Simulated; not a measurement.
# Sb4As2S4, r2SCAN: a self-consistent calculation at fixed positions

Program: an electronic-structure code (development build), plane waves with its own PAW datasets. The cell is strained, with displaced atoms. It was generated, and needn't be a real material.

## Input

Lengths are in Å, energies in eV and positions fractional. Keys for the starting density, mixing and convergence are left out.

```yaml
crystal:
  lattice:
    - [-0.018445, 3.969767, -0.032353]
    - [5.339856, -2.009925, -0.008619]
    - [-0.00388, 2.077419, -11.454804]
  atoms:
    - { symbol: Sb, position: [0.972615, 0.748712, 0.824494] }
    - { symbol: Sb, position: [0.014631, 0.238453, 0.17276] }
    - { symbol: Sb, position: [0.825977, 0.243137, 0.602238] }
    - { symbol: Sb, position: [0.19668, 0.774782, 0.386769] }
    - { symbol: As, position: [0.432337, 0.765557, 0.984321] }
    - { symbol: As, position: [0.587987, 0.224926, 0.012821] }
    - { symbol: S, position: [0.250383, 0.184319, 0.769244] }
    - { symbol: S, position: [0.75157, 0.801057, 0.246031] }
    - { symbol: S, position: [0.597497, 0.780846, 0.592117] }
    - { symbol: S, position: [0.429477, 0.246104, 0.402734] }
kpoints:
  mp_grid: { grid: [5, 4, 2], shift: [0.5, 0.0, 0.0] }
magnetization:
  spin_polarized: false
scf:
  occupations: { method: gaussian, width: 0.0344 }
  lower_state_search: "off"
hamiltonian:
  pseudopotentials: { kind: paw }
  xc: r2scan
basis:
  ecutwfc: 500
```

## Result

- Free energy: -39350.1110 eV per cell, -3935.0111 eV per atom (its zero depends on the PAW datasets)
- Energy extrapolated to zero smearing: -39350.1110 eV per cell
- Valence electrons: 114
- k-points at the start of the run: 22
- Spin: not polarised

Electrons near each atom are the smooth valence density's integral over a sphere (radii in Å: Sb 1.40, As 1.40, S 1.32). The spheres may overlap, only waves up to 11 Å⁻¹ are summed, and the values aren't ionic charges.

| Atom | Electrons |
|---|---|
| Sb 1 | 13.07 |
| Sb 2 | 13.03 |
| Sb 3 | 12.84 |
| Sb 4 | 12.93 |
| As 5 | 14.01 |
| As 6 | 13.99 |
| S 7 | 5.32 |
| S 8 | 5.40 |
| S 9 | 5.26 |
| S 10 | 5.24 |

Long-wave Fourier components of the smooth valence density, as its integral over the cell times exp(-iG·r), in electrons:

| h k l | d, Å | Re | Im |
|---|---|---|---|
| 0 0 1 | 11.437 | 11.2 | -0.56 |
| 0 0 2 | 5.719 | 11.0 | 1.60 |
| 0 1 0 | 5.330 | 10.7 | 0.06 |
| 0 1 1 | 4.841 | -4.28 | -0.88 |
| 0 1 -1 | 4.822 | 6.63 | 1.06 |
| 0 1 2 | 3.909 | -33.1 | -1.56 |
| 0 1 -2 | 3.889 | 34.4 | -1.79 |
| 0 0 3 | 3.812 | 10.6 | 1.27 |
| 1 -1 1 | 3.691 | 9.62 | 1.15 |
| 1 -1 0 | 3.675 | -18.2 | 1.16 |
| 1 0 1 | 3.671 | -20.0 | 1.45 |
| 1 0 0 | 3.651 | 2.52 | 2.00 |
| 1 -1 2 | 3.369 | 4.57 | 2.68 |
| 1 0 2 | 3.357 | -9.42 | -0.14 |

This state isn't known to be the ground state.
